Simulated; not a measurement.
# S8Cr5K, LDA: a self-consistent calculation at fixed positions

Program: an electronic-structure code (development build), plane waves with its own PAW datasets. The cell is a known structure type with other elements put in, then strained and with its atoms displaced. It was generated, and needn't be a real material.

## Input

Lengths are in Å, energies in eV and positions fractional. Keys for the starting density, mixing and convergence are left out.

```yaml
crystal:
  lattice:
    - [0.043251, 3.385476, -0.060023]
    - [8.708317, -1.580896, -0.003297]
    - [2.179447, 0.173926, -8.685993]
  atoms:
    - { symbol: S, position: [0.179791, 0.478584, 0.830263] }
    - { symbol: S, position: [0.720754, 0.517257, 0.147332] }
    - { symbol: Cr, position: [0.055169, 0.023003, 0.005143] }
    - { symbol: Cr, position: [0.324384, 0.602715, 0.334876] }
    - { symbol: Cr, position: [0.73078, 0.438011, 0.647858] }
    - { symbol: S, position: [0.562058, 0.166308, 0.816453] }
    - { symbol: S, position: [0.367133, 0.848378, 0.170374] }
    - { symbol: Cr, position: [0.334367, 0.703045, 0.955596] }
    - { symbol: Cr, position: [0.695927, 0.331354, 0.025717] }
    - { symbol: K, position: [0.498969, 0.009704, 0.490501] }
    - { symbol: S, position: [0.232007, 0.318559, 0.52778] }
    - { symbol: S, position: [0.891091, 0.661086, 0.475329] }
    - { symbol: S, position: [0.077189, 0.193861, 0.186246] }
    - { symbol: S, position: [0.919781, 0.811716, 0.822892] }
kpoints:
  mp_grid: { grid: [5, 2, 2], shift: [0.0, 0.0, 0.5] }
magnetization:
  spin_polarized: false
scf:
  occupations: { method: gaussian, width: 0.0245 }
  lower_state_search: "off"
hamiltonian:
  pseudopotentials: { kind: paw }
  xc: lda
basis:
  ecutwfc: 420
```

## Result

- Free energy: -25072.8694 eV per cell, -1790.9192 eV per atom (its zero depends on the PAW datasets)
- Energy extrapolated to zero smearing: -25072.8656 eV per cell
- Valence electrons: 127
- k-points at the start of the run: 10
- Spin: not polarised

Electrons near each atom are the smooth valence density's integral over a sphere (radii in Å: S 1.32, Cr 1.40, K 1.40). The spheres may overlap, only waves up to 11 Å⁻¹ are summed, and the values aren't ionic charges.

| Atom | Electrons |
|---|---|
| S 1 | 5.41 |
| S 2 | 5.40 |
| Cr 3 | 13.27 |
| Cr 4 | 13.64 |
| Cr 5 | 13.71 |
| S 6 | 5.26 |
| S 7 | 5.35 |
| Cr 8 | 13.68 |
| Cr 9 | 13.65 |
| K 10 | 7.82 |
| S 11 | 5.27 |
| S 12 | 5.61 |
| S 13 | 5.33 |
| S 14 | 5.49 |

Long-wave Fourier components of the smooth valence density, as its integral over the cell times exp(-iG·r), in electrons:

| h k l | d, Å | Re | Im |
|---|---|---|---|
| 0 0 1 | 8.674 | 20.6 | 0.40 |
| 0 1 0 | 8.459 | -17.9 | 0.81 |
| 0 1 1 | 6.976 | 17.6 | -2.91 |
| 0 1 -1 | 5.424 | 3.96 | 1.01 |
| 0 0 2 | 4.337 | 23.5 | 0.78 |
| 0 1 2 | 4.315 | -8.89 | -1.03 |
| 0 2 1 | 4.235 | -25.5 | 4.01 |
| 0 2 0 | 4.229 | 7.07 | -3.42 |
| 0 1 -2 | 3.523 | 29.8 | -5.22 |
| 0 2 2 | 3.488 | 21.4 | -5.67 |
| 0 2 -1 | 3.479 | 0.92 | 1.59 |
| 1 0 0 | 3.328 | -6.13 | -3.51 |
| 1 -1 0 | 3.307 | -11.3 | -5.19 |
| 1 0 1 | 3.196 | -4.23 | -0.29 |

This state isn't known to be the ground state.
